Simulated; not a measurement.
# Er3In3Rh3, PBEsol: a self-consistent calculation at fixed positions

Program: an electronic-structure code (development build), plane waves with its own PAW datasets. The cell is strained, with displaced atoms. It was generated, and needn't be a real material.

## Input

Lengths are in Å, energies in eV and positions fractional. Keys for the starting density, mixing and convergence are left out.

```yaml
crystal:
  lattice:
    - [7.694257, 0.127125, 0.079357]
    - [-3.737035, 6.722298, -0.118274]
    - [0.040822, -0.046685, 3.924562]
  atoms:
    - { symbol: Er, position: [0.578564, 0.954168, 0.394921] }
    - { symbol: Er, position: [0.38348, 0.381795, 0.493741] }
    - { symbol: Er, position: [0.974905, 0.569713, 0.49751] }
    - { symbol: In, position: [0.242833, 0.015967, 0.978597] }
    - { symbol: In, position: [0.726511, 0.765193, 0.030078] }
    - { symbol: In, position: [0.005667, 0.275121, 0.011065] }
    - { symbol: Rh, position: [0.372035, 0.702976, 0.942895] }
    - { symbol: Rh, position: [0.645296, 0.314313, 0.965157] }
    - { symbol: Rh, position: [0.987557, 0.002632, 0.520282] }
kpoints:
  mp_grid: { grid: [3, 3, 5], shift: [0.5, 0.0, 0.5] }
magnetization:
  spin_polarized: false
scf:
  occupations: { method: gaussian, width: 0.1214 }
  lower_state_search: "off"
hamiltonian:
  pseudopotentials: { kind: paw }
  xc: pbesol
basis:
  ecutwfc: 420
```

## Result

- Free energy: -71512.7164 eV per cell, -7945.8574 eV per atom (its zero depends on the PAW datasets)
- Energy extrapolated to zero smearing: -71512.3921 eV per cell
- Valence electrons: 156
- k-points at the start of the run: 23
- Spin: not polarised

Electrons near each atom are the smooth valence density's integral over a sphere (radii in Å: Er 1.40, In 1.40, Rh 1.40). The spheres may overlap, only waves up to 11 Å⁻¹ are summed, and the values aren't ionic charges.

| Atom | Electrons |
|---|---|
| Er 1 | 20.20 |
| Er 2 | 19.99 |
| Er 3 | 19.94 |
| In 4 | 11.54 |
| In 5 | 11.67 |
| In 6 | 11.55 |
| Rh 7 | 16.29 |
| Rh 8 | 16.10 |
| Rh 9 | 16.26 |

Long-wave Fourier components of the smooth valence density, as its integral over the cell times exp(-iG·r), in electrons:

| h k l | d, Å | Re | Im |
|---|---|---|---|
| 1 0 0 | 6.787 | -7.20 | 1.07 |
| 0 1 0 | 6.782 | 2.01 | -0.12 |
| 1 -1 0 | 6.596 | 1.01 | 6.89 |
| 1 1 0 | 3.955 | -5.66 | 4.18 |
| 0 0 1 | 3.923 | -7.64 | -3.44 |
| 2 -1 0 | 3.845 | 4.51 | -21.8 |
| 1 -2 0 | 3.842 | 22.8 | 23.2 |
| 0 1 -1 | 3.432 | 0.05 | 7.96 |
| 1 -1 1 | 3.417 | -1.31 | 4.15 |
| 1 0 1 | 3.406 | -4.24 | 7.38 |
| 2 0 0 | 3.393 | 25.5 | 5.77 |
| 0 2 0 | 3.391 | 10.3 | 16.3 |
| 1 0 -1 | 3.386 | -19.6 | -3.50 |
| 0 1 1 | 3.361 | 3.98 | -8.39 |

This state isn't known to be the ground state.
